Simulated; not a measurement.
# Sc3SnSi, PBE +U: a self-consistent calculation at fixed positions

Program: an electronic-structure code (development build), plane waves with its own PAW datasets. The cell is a known structure type with other elements put in, then strained and with its atoms displaced. It was generated, and needn't be a real material.

## Input

Lengths are in Å, energies in eV and positions fractional. Keys for the starting density, mixing and convergence are left out.

```yaml
crystal:
  lattice:
    - [4.612689, -0.01226, 0.012971]
    - [-0.01226, 4.612766, -0.003241]
    - [0.012971, -0.003241, 4.669777]
  atoms:
    - { symbol: Sc, position: [0.008214, 0.513062, 0.471661] }
    - { symbol: Sc, position: [0.48441, 0.010482, 0.495764] }
    - { symbol: Sc, position: [0.496991, 0.503361, 0.968878] }
    - { symbol: Sn, position: [0.985216, 0.011417, 0.978158] }
    - { symbol: Si, position: [0.508309, 0.502685, 0.498031] }
kpoints:
  mp_grid: { grid: [4, 4, 4], shift: [0.0, 0.5, 0.0] }
magnetization:
  spin_polarized: false
scf:
  occupations: { method: methfessel_paxton, width: 0.0361 }
  lower_state_search: "off"
hamiltonian:
  pseudopotentials: { kind: paw }
  xc: pbe
  hubbard:
    projectors: all-electron-ortho-atomic
    sites: [{ species: Sc, l: d, u_eff: 2.42 }]
basis:
  ecutwfc: 420
```

## Result

- Free energy: -13062.2528 eV per cell, -2612.4506 eV per atom (its zero depends on the PAW datasets)
- Energy extrapolated to zero smearing: -13062.2527 eV per cell
- Valence electrons: 51
- k-points at the start of the run: 32
- Spin: not polarised

Electrons near each atom are the smooth valence density's integral over a sphere (radii in Å: Sc 1.40, Sn 1.40, Si 1.40). The spheres may overlap, only waves up to 11 Å⁻¹ are summed, and the values aren't ionic charges.

| Atom | Electrons |
|---|---|
| Sc 1 | 9.85 |
| Sc 2 | 9.85 |
| Sc 3 | 9.85 |
| Sn 4 | 12.33 |
| Si 5 | 4.52 |

Eigenvalues of the Hubbard occupation matrices (for one spin):

- Sc 1 3d: 0.07 0.15 0.24 0.26 0.29
- Sc 2 3d: 0.07 0.15 0.23 0.25 0.30
- Sc 3 3d: 0.07 0.16 0.24 0.26 0.29

Long-wave Fourier components of the smooth valence density, as its integral over the cell times exp(-iG·r), in electrons:

| h k l | d, Å | Re | Im |
|---|---|---|---|
| 0 0 1 | 4.670 | -0.26 | 1.39 |
| 0 1 0 | 4.613 | -0.14 | -0.42 |
| 1 0 0 | 4.613 | -0.13 | -0.28 |
| 1 0 1 | 3.291 | 3.60 | 0.50 |
| 0 1 -1 | 3.284 | 3.46 | -1.54 |
| 0 1 1 | 3.279 | 3.74 | 0.31 |
| 1 0 -1 | 3.272 | 3.92 | 2.75 |
| 1 -1 0 | 3.270 | 3.63 | 0.36 |
| 1 1 0 | 3.253 | 3.69 | 0.76 |
| 1 -1 1 | 2.685 | 22.9 | 5.81 |
| 1 1 1 | 2.673 | 23.3 | 2.88 |
| 1 -1 -1 | 2.673 | 23.4 | -0.72 |
| 1 1 -1 | 2.666 | 23.1 | -3.63 |
| 0 0 2 | 2.335 | 20.5 | 5.47 |

This state isn't known to be the ground state.
